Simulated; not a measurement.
# N3Ca3B, PBE: a self-consistent calculation at fixed positions

Program: an electronic-structure code (development build), plane waves with its own PAW datasets. The cell is strained, with displaced atoms. It was generated, and needn't be a real material.

## Input

Lengths are in Å, energies in eV and positions fractional. Keys for the starting density, mixing and convergence are left out.

```yaml
crystal:
  lattice:
    - [3.567642, -0.018096, -0.001205]
    - [-0.018096, 3.56893, 0.002585]
    - [-0.002788, 0.005983, 8.308922]
  atoms:
    - { symbol: "N", position: [0.01219, 0.00564, 0.325035] }
    - { symbol: "N", position: [0.99412, 0.970795, 0.658932] }
    - { symbol: Ca, position: [0.503909, 0.55884, 0.279442] }
    - { symbol: Ca, position: [0.472166, 0.481399, 0.740338] }
    - { symbol: "N", position: [0.489322, 0.514802, 0.018775] }
    - { symbol: Ca, position: [0.021592, 0.03902, 0.995745] }
    - { symbol: B, position: [0.947245, 0.961652, 0.496237] }
kpoints:
  mp_grid: { grid: [5, 5, 2], shift: [0.0, 0.0, 0.5] }
magnetization:
  spin_polarized: false
scf:
  occupations: { method: fermi_dirac, width: 0.1096 }
  lower_state_search: "off"
hamiltonian:
  pseudopotentials: { kind: paw }
  xc: pbe
basis:
  ecutwfc: 420
```

## Result

- Free energy: -6765.1939 eV per cell, -966.4563 eV per atom (its zero depends on the PAW datasets)
- Energy extrapolated to zero smearing: -6765.1926 eV per cell
- Valence electrons: 48
- k-points at the start of the run: 25
- Spin: not polarised

Electrons near each atom are the smooth valence density's integral over a sphere (radii in Å: N 1.02, Ca 1.40, B 1.15). The spheres may overlap, only waves up to 11 Å⁻¹ are summed, and the values aren't ionic charges.

| Atom | Electrons |
|---|---|
| N 1 | 4.96 |
| N 2 | 5.04 |
| Ca 3 | 8.72 |
| Ca 4 | 8.59 |
| N 5 | 4.78 |
| Ca 6 | 8.60 |
| B 7 | 3.99 |

Long-wave Fourier components of the smooth valence density, as the integral over the cell of the density times exp(-iG·r), in electrons:

| h k l | d, Å | Re | Im |
|---|---|---|---|
| 0 0 1 | 8.309 | 4.31 | -0.57 |
| 0 0 2 | 4.154 | -4.67 | 0.72 |
| 0 1 0 | 3.569 | -0.80 | 1.40 |
| 1 0 0 | 3.567 | -1.02 | -1.74 |
| 0 1 1 | 3.281 | 0.57 | -2.22 |
| 1 0 -1 | 3.279 | -2.32 | -1.85 |
| 0 1 -1 | 3.277 | -3.94 | -2.03 |
| 1 0 1 | 3.277 | -0.66 | -1.01 |
| 0 0 3 | 2.770 | 17.8 | -0.47 |
| 0 1 2 | 2.709 | 9.37 | -2.44 |
| 1 0 -2 | 2.707 | 9.61 | 0.80 |
| 1 0 2 | 2.706 | 9.84 | -0.30 |
| 0 1 -2 | 2.705 | 9.41 | -1.70 |
| 1 -1 0 | 2.536 | 24.0 | 2.44 |

This state isn't known to be the ground state.
